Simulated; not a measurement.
# Zr2W2O8, a composed functional: a self-consistent calculation at fixed positions

Program: an electronic-structure code (development build), plane waves with its own PAW datasets. The cell is a known structure type with other elements put in, at an estimated volume. It was generated, and needn't be a real material.

## Input

Lengths are in Å, energies in eV and positions fractional. Keys for the starting density, mixing and convergence are left out.

```yaml
crystal:
  lattice:
    - [4.95773276, 0.0, 0.0]
    - [0.0, 5.97757869, 0.0]
    - [0.0, 0.0, 5.19042126]
  atoms:
    - { symbol: Zr, position: [0.5, 0.6744, 0.25] }
    - { symbol: Zr, position: [0.5, 0.3256, 0.75] }
    - { symbol: W, position: [0.0, 0.1799, 0.25] }
    - { symbol: W, position: [0.0, 0.8201, 0.75] }
    - { symbol: O, position: [0.2159, 0.105, 0.566] }
    - { symbol: O, position: [0.7841, 0.105, 0.934] }
    - { symbol: O, position: [0.7841, 0.895, 0.434] }
    - { symbol: O, position: [0.2159, 0.895, 0.066] }
    - { symbol: O, position: [0.2538, 0.3744, 0.1096] }
    - { symbol: O, position: [0.7462, 0.3744, 0.3904] }
    - { symbol: O, position: [0.7462, 0.6256, 0.8904] }
    - { symbol: O, position: [0.2538, 0.6256, 0.6096] }
kpoints:
  mp_grid: { grid: [4, 3, 4], shift: [0.5, 0.5, 0.5] }
magnetization:
  spin_polarized: false
scf:
  occupations: { method: fermi_dirac }
  lower_state_search: "off"
hamiltonian:
  pseudopotentials: { kind: paw }
  xc: { exchange: { rpw86: 0.49, pbe: 0.51 }, correlation: pbe }
basis:
  ecutwfc: 420
```

## Result

- Free energy: -33818.5040 eV per cell, -2818.2087 eV per atom (its zero depends on the PAW datasets)
- Energy extrapolated to zero smearing: -33818.3385 eV per cell
- Valence electrons: 100
- k-points at the start of the run: 16
- Spin: not polarised

Electrons near each atom are the smooth valence density's integral over a sphere (radii in Å: Zr 1.40, W 1.40, O 0.95). The spheres may overlap, only waves up to 11 Å⁻¹ are summed, and the values aren't ionic charges.

| Atom | Electrons |
|---|---|
| Zr 1 | 10.03 |
| Zr 2 | 10.03 |
| W 3 | 13.04 |
| W 4 | 13.04 |
| O 5 | 5.74 |
| O 6 | 5.74 |
| O 7 | 5.74 |
| O 8 | 5.74 |
| O 9 | 5.78 |
| O 10 | 5.78 |
| O 11 | 5.78 |
| O 12 | 5.78 |

Long-wave Fourier components of the smooth valence density, as its integral over the cell times exp(-iG·r), in electrons:

| h k l | d, Å | Re | Im |
|---|---|---|---|
| 0 1 0 | 5.978 | 2.93 | 0.00 |
| 1 0 0 | 4.958 | 7.68 | 0.00 |
| 0 1 1 | 3.919 | -7.31 | 0.00 |
| 0 1 -1 | 3.919 | 7.31 | 0.00 |
| 1 1 0 | 3.816 | 18.0 | 0.00 |
| 1 -1 0 | 3.816 | 18.0 | 0.00 |
| 1 1 1 | 3.075 | -22.8 | 0.00 |
| 1 1 -1 | 3.075 | 22.8 | 0.00 |
| 1 -1 1 | 3.075 | 22.8 | 0.00 |
| 1 -1 -1 | 3.075 | -22.8 | 0.00 |
| 0 2 0 | 2.989 | -11.6 | 0.00 |
| 0 0 2 | 2.595 | -7.87 | 0.00 |
| 0 2 1 | 2.590 | -0.75 | 0.00 |
| 0 2 -1 | 2.590 | 0.75 | 0.00 |

This state isn't known to be the ground state.
